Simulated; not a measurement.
# VHoO3, PBE: a self-consistent calculation at fixed positions

Program: an electronic-structure code (development build), plane waves with its own PAW datasets. The cell is a known structure type with other elements put in, at an estimated volume. It was generated, and needn't be a real material.

## Input

Lengths are in Å, energies in eV and positions fractional. Keys for the starting density, mixing and convergence are left out.

```yaml
crystal:
  lattice:
    - [3.735923, 0.0, 0.0]
    - [0.0, 3.735923, 0.0]
    - [0.0, 0.0, 3.735923]
  atoms:
    - { symbol: V, position: [0.5, 0.5, 0.5] }
    - { symbol: Ho, position: [0.0, 0.0, 0.0] }
    - { symbol: O, position: [0.5, 0.5, 0.0] }
    - { symbol: O, position: [0.0, 0.5, 0.5] }
    - { symbol: O, position: [0.5, 0.0, 0.5] }
kpoints:
  mp_grid: { grid: [5, 5, 5], shift: [0.0, 0.0, 0.0] }
magnetization:
  spin_polarized: false
scf:
  occupations: { method: fermi_dirac }
  lower_state_search: "off"
hamiltonian:
  pseudopotentials: { kind: paw }
  xc: pbe
basis:
  ecutwfc: 420
```

## Result

- Free energy: -15937.8856 eV per cell, -3187.5771 eV per atom (its zero depends on the PAW datasets)
- Energy extrapolated to zero smearing: -15937.5352 eV per cell
- Valence electrons: 52
- k-points at the start of the run: 10
- Spin: not polarised

Electrons near each atom are the smooth valence density's integral over a sphere (radii in Å: V 1.40, Ho 1.40, O 0.95). The spheres may overlap, only waves up to 11 Å⁻¹ are summed, and the values aren't ionic charges.

| Atom | Electrons |
|---|---|
| V 1 | 14.22 |
| Ho 2 | 18.94 |
| O 3 | 5.80 |
| O 4 | 5.80 |
| O 5 | 5.80 |

Long-wave Fourier components of the smooth valence density, as the integral over the cell of the density times exp(-iG·r), in electrons:

| h k l | d, Å | Re | Im |
|---|---|---|---|
| 0 0 1 | 3.736 | 1.00 | 0.00 |
| 0 1 0 | 3.736 | 1.00 | 0.00 |
| 1 0 0 | 3.736 | 1.00 | 0.00 |
| 0 1 1 | 2.642 | 15.8 | 0.00 |
| 0 1 -1 | 2.642 | 15.8 | 0.00 |
| 1 0 1 | 2.642 | 15.8 | 0.00 |
| 1 0 -1 | 2.642 | 15.8 | 0.00 |
| 1 1 0 | 2.642 | 15.8 | 0.00 |
| 1 -1 0 | 2.642 | 15.8 | 0.00 |
| 1 1 1 | 2.157 | 14.2 | 0.00 |
| 1 1 -1 | 2.157 | 14.2 | 0.00 |
| 1 -1 1 | 2.157 | 14.2 | 0.00 |
| 1 -1 -1 | 2.157 | 14.2 | 0.00 |
| 0 0 2 | 1.868 | 22.1 | 0.00 |

This state isn't known to be the ground state. Spin polarisation was switched off, and a magnetic state may lie much lower.
